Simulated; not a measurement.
# Cs4Br4Cl, a composed functional: a self-consistent calculation at fixed positions

Program: an electronic-structure code (development build), plane waves with its own PAW datasets. The cell is a crystal's, with a point defect. It was generated, and needn't be a real material.

## Input

Lengths are in Å, energies in eV and positions fractional. Keys for the starting density, mixing and convergence are left out.

```yaml
crystal:
  lattice:
    - [4.587453, 4.548135, -4.55541]
    - [-4.45427, 4.541258, 4.681715]
    - [4.486343, 0.129744, 4.584044]
  atoms:
    - { symbol: Cs, position: [0.001279, 0.005677, 0.998082] }
    - { symbol: Cs, position: [0.502853, 0.50324, 0.998397] }
    - { symbol: Cs, position: [0.754336, 0.246166, 0.498675] }
    - { symbol: Cs, position: [0.253523, 0.754528, 0.498561] }
    - { symbol: Br, position: [0.253595, 0.250194, 0.499212] }
    - { symbol: Br, position: [0.752231, 0.754827, 0.4982] }
    - { symbol: Br, position: [0.498112, 0.001618, 5.3e-05] }
    - { symbol: Br, position: [0.995665, 0.502332, 0.001012] }
    - { symbol: Cl, position: [0.431735, 0.072242, 0.248661] }
kpoints:
  mp_grid: { grid: [3, 3, 3], shift: [0.0, 0.5, 0.5] }
magnetization:
  spin_polarized: false
scf:
  occupations: { method: fermi_dirac, width: 0.0706 }
  lower_state_search: "off"
hamiltonian:
  pseudopotentials: { kind: paw }
  xc: { exchange: rpw86, correlation: pbe }
basis:
  ecutwfc: 420
```

## Result

- Free energy: -35276.4880 eV per cell, -3919.6098 eV per atom (its zero depends on the PAW datasets)
- Energy extrapolated to zero smearing: -35276.4514 eV per cell
- Valence electrons: 71
- k-points at the start of the run: 14
- Spin: not polarised

Electrons near each atom are the smooth valence density's integral over a sphere (radii in Å: Cs 1.40, Br 1.40, Cl 1.28). The spheres may overlap, only waves up to 11 Å⁻¹ are summed, and the values aren't ionic charges.

| Atom | Electrons |
|---|---|
| Cs 1 | 6.65 |
| Cs 2 | 6.65 |
| Cs 3 | 6.68 |
| Cs 4 | 6.69 |
| Br 5 | 6.06 |
| Br 6 | 6.03 |
| Br 7 | 6.74 |
| Br 8 | 6.03 |
| Cl 9 | 6.82 |

Long-wave Fourier components of the smooth valence density, as its integral over the cell times exp(-iG·r), in electrons:

| h k l | d, Å | Re | Im |
|---|---|---|---|
| 1 0 0 | 7.438 | -5.52 | -2.41 |
| 0 1 0 | 7.426 | 5.98 | -2.79 |
| 1 -1 0 | 6.461 | -3.69 | -4.49 |
| 0 0 1 | 6.409 | -0.30 | -6.00 |
| 0 1 1 | 4.964 | -3.00 | -4.79 |
| 1 0 1 | 4.905 | -2.01 | 4.95 |
| 1 0 -1 | 4.806 | 2.40 | -4.58 |
| 0 1 -1 | 4.746 | 1.65 | 4.59 |
| 1 -1 -1 | 4.600 | 5.80 | -3.75 |
| 1 1 0 | 4.542 | -3.61 | -0.32 |
| 1 -1 1 | 4.502 | -2.40 | 2.99 |
| 2 -1 0 | 3.895 | 0.60 | 4.48 |
| 1 -2 0 | 3.890 | -1.18 | -4.17 |
| 1 1 1 | 3.778 | 0.22 | 4.09 |

This state isn't known to be the ground state.
